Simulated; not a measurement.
# P2Ce4O2, r2SCAN: a self-consistent calculation at fixed positions

Program: an electronic-structure code (development build), plane waves with its own PAW datasets. The cell is disordered. It was generated, and needn't be a real material.

## Input

Lengths are in Å, energies in eV and positions fractional. Keys for the starting density, mixing and convergence are left out.

```yaml
crystal:
  lattice:
    - [6.119986, -1.118455, -0.67725]
    - [-0.047449, 6.073204, -0.205435]
    - [0.982823, 0.19675, 4.936306]
  atoms:
    - { symbol: P, position: [0.318589, 0.382595, 0.668947] }
    - { symbol: P, position: [0.985325, 0.167677, 0.762215] }
    - { symbol: Ce, position: [0.06991, 0.433093, 0.231234] }
    - { symbol: Ce, position: [0.275122, 0.856065, 0.776431] }
    - { symbol: Ce, position: [0.647847, 0.986214, 0.239619] }
    - { symbol: Ce, position: [0.743523, 0.594, 0.77861] }
    - { symbol: O, position: [0.457726, 0.332666, 0.216497] }
    - { symbol: O, position: [0.982988, 0.822191, 0.365792] }
kpoints:
  mp_grid: { grid: [3, 3, 4], shift: [0.5, 0.0, 0.5] }
magnetization:
  spin_polarized: false
scf:
  occupations: { method: fermi_dirac }
  lower_state_search: standard
hamiltonian:
  pseudopotentials: { kind: paw }
  xc: r2scan
basis:
  ecutwfc: 500
```

## Result

- Free energy: -29017.1235 eV per cell, -3627.1404 eV per atom (its zero depends on the PAW datasets)
- Energy extrapolated to zero smearing: -29016.7451 eV per cell
- Valence electrons: 70
- k-points at the start of the run: 18
- Spin: not polarised

Electrons near each atom are the smooth valence density's integral over a sphere (radii in Å: P 1.39, Ce 1.40, O 0.95). The spheres may overlap, only waves up to 11 Å⁻¹ are summed, and the values aren't ionic charges.

| Atom | Electrons |
|---|---|
| P 1 | 4.58 |
| P 2 | 4.61 |
| Ce 3 | 9.36 |
| Ce 4 | 9.37 |
| Ce 5 | 9.30 |
| Ce 6 | 9.33 |
| O 7 | 5.48 |
| O 8 | 5.52 |

Long-wave Fourier components of the smooth valence density, as its integral over the cell times exp(-iG·r), in electrons:

| h k l | d, Å | Re | Im |
|---|---|---|---|
| 1 0 0 | 6.133 | 3.42 | -0.62 |
| 0 1 0 | 5.974 | -2.51 | 3.43 |
| 0 0 1 | 5.021 | 0.44 | -2.88 |
| 1 -1 0 | 4.736 | -0.20 | -1.31 |
| 1 0 1 | 4.047 | 0.08 | 0.26 |
| 1 1 0 | 3.934 | -5.99 | 4.93 |
| 0 1 1 | 3.880 | -9.22 | -3.58 |
| 0 1 -1 | 3.808 | 5.94 | -0.62 |
| 1 0 -1 | 3.741 | -6.56 | 1.11 |
| 1 -1 1 | 3.528 | 4.05 | 4.02 |
| 1 -1 -1 | 3.367 | -9.12 | -0.94 |
| 1 1 1 | 3.197 | 18.3 | 3.14 |
| 2 0 0 | 3.067 | 1.98 | -2.04 |
| 1 1 -1 | 3.005 | -19.1 | -10.3 |

This state isn't known to be the ground state.
